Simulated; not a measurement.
# Cl2Au2, PBE: a self-consistent calculation at fixed positions

Program: an electronic-structure code (development build), plane waves with its own PAW datasets. The cell is a known structure type with other elements put in, then strained and with its atoms displaced. It was generated, and needn't be a real material.

## Input

Lengths are in Å, energies in eV and positions fractional. Keys for the starting density, mixing and convergence are left out.

```yaml
crystal:
  lattice:
    - [3.591069, -0.000538, 0.000736]
    - [-1.796, 3.112322, -0.001636]
    - [0.002111, -2.078279, 8.776625]
  atoms:
    - { symbol: Cl, position: [0.356234, 0.757324, 0.173797] }
    - { symbol: Cl, position: [0.625618, 0.220829, 0.815659] }
    - { symbol: Au, position: [0.242824, 0.420009, 0.656662] }
    - { symbol: Au, position: [0.80188, 0.547704, 0.342406] }
kpoints:
  mp_grid: { grid: [6, 6, 2], shift: [0.0, 0.5, 0.0] }
magnetization:
  spin_polarized: false
scf:
  occupations: { method: fermi_dirac, width: 0.0611 }
  lower_state_search: "off"
hamiltonian:
  pseudopotentials: { kind: paw }
  xc: pbe
basis:
  ecutwfc: 420
```

## Result

- Free energy: -28456.5322 eV per cell, -7114.1330 eV per atom (its zero depends on the PAW datasets)
- Energy extrapolated to zero smearing: -28456.5199 eV per cell
- Valence electrons: 52
- k-points at the start of the run: 36
- Spin: not polarised

Electrons near each atom are the smooth valence density's integral over a sphere (radii in Å: Cl 1.28, Au 1.40). The spheres may overlap, only waves up to 11 Å⁻¹ are summed, and the values aren't ionic charges.

| Atom | Electrons |
|---|---|
| Cl 1 | 6.21 |
| Cl 2 | 6.24 |
| Au 3 | 17.66 |
| Au 4 | 17.63 |

Long-wave Fourier components of the smooth valence density, as the integral over the cell of the density times exp(-iG·r), in electrons:

| h k l | d, Å | Re | Im |
|---|---|---|---|
| 0 0 1 | 8.776 | -14.1 | 0.12 |
| 0 0 2 | 4.388 | -17.9 | -0.50 |
| 0 1 -1 | 3.091 | -1.76 | 0.21 |
| 1 -1 0 | 3.089 | -0.89 | -1.17 |
| 1 0 0 | 3.089 | -0.35 | -0.90 |
| 0 1 0 | 3.028 | -20.8 | -2.13 |
| 1 -1 1 | 3.028 | -20.2 | 5.22 |
| 1 0 -1 | 3.027 | -18.8 | 3.17 |
| 0 0 3 | 2.925 | 16.0 | -0.45 |
| 0 1 -2 | 2.814 | 10.6 | 1.51 |
| 1 0 1 | 2.812 | 9.67 | -2.73 |
| 1 -1 -1 | 2.812 | 9.46 | -3.50 |
| 1 -1 2 | 2.679 | 22.2 | -3.76 |
| 0 1 1 | 2.678 | 22.8 | 2.38 |

This state isn't known to be the ground state.
